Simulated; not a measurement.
# Ni4S4Tl2, r2SCAN: a self-consistent calculation at fixed positions

Program: an electronic-structure code (development build), plane waves with its own PAW datasets. The cell matches entry 1538745 of the Crystallography Open Database, at 1.016 times its volume per atom.

## Input

Lengths are in Å, energies in eV and positions fractional. Keys for the starting density, mixing and convergence are left out.

```yaml
crystal:
  lattice:
    - [0.0, 3.81221651, 0.0]
    - [1.90610825, -1.90610825, 6.41904072]
    - [-3.81221651, 0.0, 12.83808144]
  atoms:
    - { symbol: Ni, position: [0.125, 0.25, 0.625] }
    - { symbol: Ni, position: [0.625, 0.25, 0.125] }
    - { symbol: Ni, position: [0.375, 0.75, 0.875] }
    - { symbol: Ni, position: [0.875, 0.75, 0.375] }
    - { symbol: S, position: [0.18, 0.36, 0.18] }
    - { symbol: S, position: [0.68, 0.36, 0.68] }
    - { symbol: S, position: [0.32, 0.64, 0.32] }
    - { symbol: S, position: [0.82, 0.64, 0.82] }
    - { symbol: Tl, position: [0.0, 0.0, 0.0] }
    - { symbol: Tl, position: [0.5, 0.0, 0.5] }
kpoints:
  mp_grid: { grid: [5, 5, 3], shift: [0.0, 0.0, 0.5] }
magnetization:
  spin_polarized: true
scf:
  occupations: { method: fermi_dirac }
hamiltonian:
  pseudopotentials: { kind: paw }
  xc: r2scan
basis:
  ecutwfc: 500
```

## Result

- Free energy: -49925.0045 eV per cell, -4992.5005 eV per atom (its zero depends on the PAW datasets)
- Energy extrapolated to zero smearing: -49924.9031 eV per cell
- Valence electrons: 122
- k-points at the start of the run: 24
- Spin: collinear
- Total spin moment of the cell: about 5.7 μB

Electrons near each atom are the smooth valence density's integral over a sphere (radii in Å: Ni 1.38, S 1.32, Tl 1.40). The spheres may overlap, only waves up to 11 Å⁻¹ are summed, and the values aren't ionic charges. The spin moments are the program's own, from other spheres that don't overlap.

| Atom | Electrons | Spin moment, μB |
|---|---|---|
| Ni 1 | 17.60 | 1.12 |
| Ni 2 | 17.60 | 1.12 |
| Ni 3 | 17.60 | 1.12 |
| Ni 4 | 17.60 | 1.12 |
| S 5 | 5.40 | 0.24 |
| S 6 | 5.40 | 0.24 |
| S 7 | 5.40 | 0.24 |
| S 8 | 5.40 | 0.24 |
| Tl 9 | 11.21 | 0.03 |
| Tl 10 | 11.21 | 0.03 |

Long-wave Fourier components of the smooth valence density, as its integral over the cell times exp(-iG·r), in electrons:

| h k l | d, Å | Re | Im |
|---|---|---|---|
| 0 1 2 | 6.419 | -48.7 | 0.00 |
| 1 -1 -1 | 3.655 | 7.72 | 0.00 |
| 1 0 1 | 3.655 | 7.72 | 0.00 |
| 0 0 2 | 3.655 | 7.72 | 0.00 |
| 0 1 0 | 3.655 | 7.72 | 0.00 |
| 0 2 4 | 3.209 | 59.9 | 0.00 |
| 1 1 3 | 2.846 | 21.3 | 0.00 |
| 1 -2 -3 | 2.846 | 21.3 | 0.00 |
| 0 1 4 | 2.846 | 21.3 | 0.00 |
| 0 2 2 | 2.846 | 21.3 | 0.00 |
| 1 0 -1 | 2.696 | -30.6 | 0.00 |
| 1 -1 1 | 2.696 | -30.6 | 0.00 |
| 1 0 3 | 2.485 | 58.8 | 0.00 |
| 1 -1 -3 | 2.485 | 58.8 | 0.00 |

This state isn't known to be the ground state.
